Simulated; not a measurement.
# CaTl3, a composed functional: a self-consistent calculation at fixed positions

Program: an electronic-structure code (development build), plane waves with its own PAW datasets. The cell is a known structure type with other elements put in, at an estimated volume. It was generated, and needn't be a real material.

## Input

Lengths are in Å, energies in eV and positions fractional. Keys for the starting density, mixing and convergence are left out.

```yaml
crystal:
  lattice:
    - [4.626154, 0.0, 0.0]
    - [0.0, 4.626154, 0.0]
    - [0.0, 0.0, 4.626154]
  atoms:
    - { symbol: Ca, position: [0.0, 0.0, 0.0] }
    - { symbol: Tl, position: [0.0, 0.5, 0.5] }
    - { symbol: Tl, position: [0.5, 0.0, 0.5] }
    - { symbol: Tl, position: [0.5, 0.5, 0.0] }
kpoints:
  mp_grid: { grid: [4, 4, 4], shift: [0.5, 0.5, 0.5] }
magnetization:
  spin_polarized: false
scf:
  occupations: { method: fermi_dirac }
  lower_state_search: "off"
hamiltonian:
  pseudopotentials: { kind: paw }
  xc:
    exchange: { pbe: { weight: 1.0, kappa: 1.298, mu: 0.2196 } }
    correlation: pbesol
basis:
  ecutwfc: 420
```

## Result

- Free energy: -36239.7146 eV per cell, -9059.9286 eV per atom (its zero depends on the PAW datasets)
- Energy extrapolated to zero smearing: -36239.6637 eV per cell
- Valence electrons: 49
- k-points at the start of the run: 4
- Spin: not polarised

Electrons near each atom are the smooth valence density's integral over a sphere (radii in Å: Ca 1.40, Tl 1.40). The spheres may overlap, only waves up to 11 Å⁻¹ are summed, and the values aren't ionic charges.

| Atom | Electrons |
|---|---|
| Ca 1 | 8.52 |
| Tl 2 | 11.38 |
| Tl 3 | 11.38 |
| Tl 4 | 11.38 |

Long-wave Fourier components of the smooth valence density, as its integral over the cell times exp(-iG·r), in electrons:

| h k l | d, Å | Re | Im |
|---|---|---|---|
| 0 0 1 | 4.626 | -2.26 | 0.00 |
| 0 1 0 | 4.626 | -2.26 | 0.00 |
| 1 0 0 | 4.626 | -2.26 | 0.00 |
| 0 1 1 | 3.271 | -1.61 | 0.00 |
| 0 1 -1 | 3.271 | -1.61 | 0.00 |
| 1 0 1 | 3.271 | -1.61 | 0.00 |
| 1 0 -1 | 3.271 | -1.61 | 0.00 |
| 1 1 0 | 3.271 | -1.61 | 0.00 |
| 1 -1 0 | 3.271 | -1.61 | 0.00 |
| 1 1 1 | 2.671 | 23.0 | 0.00 |
| 1 1 -1 | 2.671 | 23.0 | 0.00 |
| 1 -1 1 | 2.671 | 23.0 | 0.00 |
| 1 -1 -1 | 2.671 | 23.0 | 0.00 |
| 0 0 2 | 2.313 | 19.0 | 0.00 |

This state isn't known to be the ground state.
